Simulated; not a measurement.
# Ni2Ge2Bi, PBE with spin-orbit coupling: a self-consistent calculation at fixed positions

Program: an electronic-structure code (development build), plane waves with its own PAW datasets. The cell is a known structure type with other elements put in, then strained and with its atoms displaced. It was generated, and needn't be a real material.

## Input

Lengths are in Å, energies in eV and positions fractional. Keys for the starting density, mixing and convergence are left out.

```yaml
crystal:
  lattice:
    - [0.000787, 3.695734, 0.019942]
    - [3.711788, 0.000787, -0.003527]
    - [1.862404, 1.813674, -6.401496]
  atoms:
    - { symbol: Ni, position: [0.711434, 0.21468, 0.514649], spin: 2, spin_axis: [0.26955, 0.2625, -0.92652] }
    - { symbol: Ni, position: [0.263763, 0.635755, 0.50164], spin: 2, spin_axis: [0.26955, 0.2625, -0.92652] }
    - { symbol: Ge, position: [0.428526, 0.453175, 0.239055] }
    - { symbol: Ge, position: [0.596473, 0.632625, 0.722898] }
    - { symbol: Bi, position: [0.079519, 0.947765, 0.002298] }
kpoints:
  mp_grid: { grid: [5, 5, 3], shift: [0.5, 0.5, 0.5] }
magnetization:
  noncollinear: true
  spin_orbit: true
scf:
  occupations: { method: fermi_dirac, width: 0.121 }
hamiltonian:
  pseudopotentials: { kind: paw_fr }
  xc: pbe
basis:
  ecutwfc: 420
```

## Result

- Free energy: -32706.5677 eV per cell, -6541.3135 eV per atom (its zero depends on the PAW datasets)
- Energy extrapolated to zero smearing: -32706.5002 eV per cell
- Valence electrons: 79
- k-points at the start of the run: 75
- Spin: spinor wavefunctions, with every site's spin moment under 0.01 μB

Electrons near each atom are the smooth valence density's integral over a sphere (radii in Å: Ni 1.38, Ge 1.40, Bi 1.40). The spheres may overlap, only waves up to 11 Å⁻¹ are summed, and the values aren't ionic charges.

| Atom | Electrons |
|---|---|
| Ni 1 | 17.91 |
| Ni 2 | 18.15 |
| Ge 3 | 13.28 |
| Ge 4 | 13.29 |
| Bi 5 | 12.88 |

Long-wave Fourier components of the smooth valence density, as its integral over the cell times exp(-iG·r), in electrons:

| h k l | d, Å | Re | Im |
|---|---|---|---|
| 0 0 1 | 6.409 | -22.1 | 1.39 |
| 0 1 1 | 3.567 | 6.27 | 7.84 |
| 0 1 0 | 3.563 | -14.9 | 4.48 |
| 1 0 0 | 3.561 | -14.9 | -3.40 |
| 1 0 1 | 3.541 | 2.04 | -4.83 |
| 0 0 2 | 3.205 | 17.0 | -7.85 |
| 1 0 -1 | 2.810 | 21.8 | -4.71 |
| 0 1 2 | 2.805 | 15.5 | -1.47 |
| 0 1 -1 | 2.800 | 21.4 | 1.06 |
| 1 0 2 | 2.780 | 20.6 | -0.92 |
| 1 1 1 | 2.619 | -0.56 | -16.7 |
| 1 -1 0 | 2.618 | 0.56 | 7.36 |
| 1 -1 -1 | 2.432 | 24.3 | -11.7 |
| 1 1 0 | 2.430 | 33.9 | 8.87 |

This state isn't known to be the ground state.
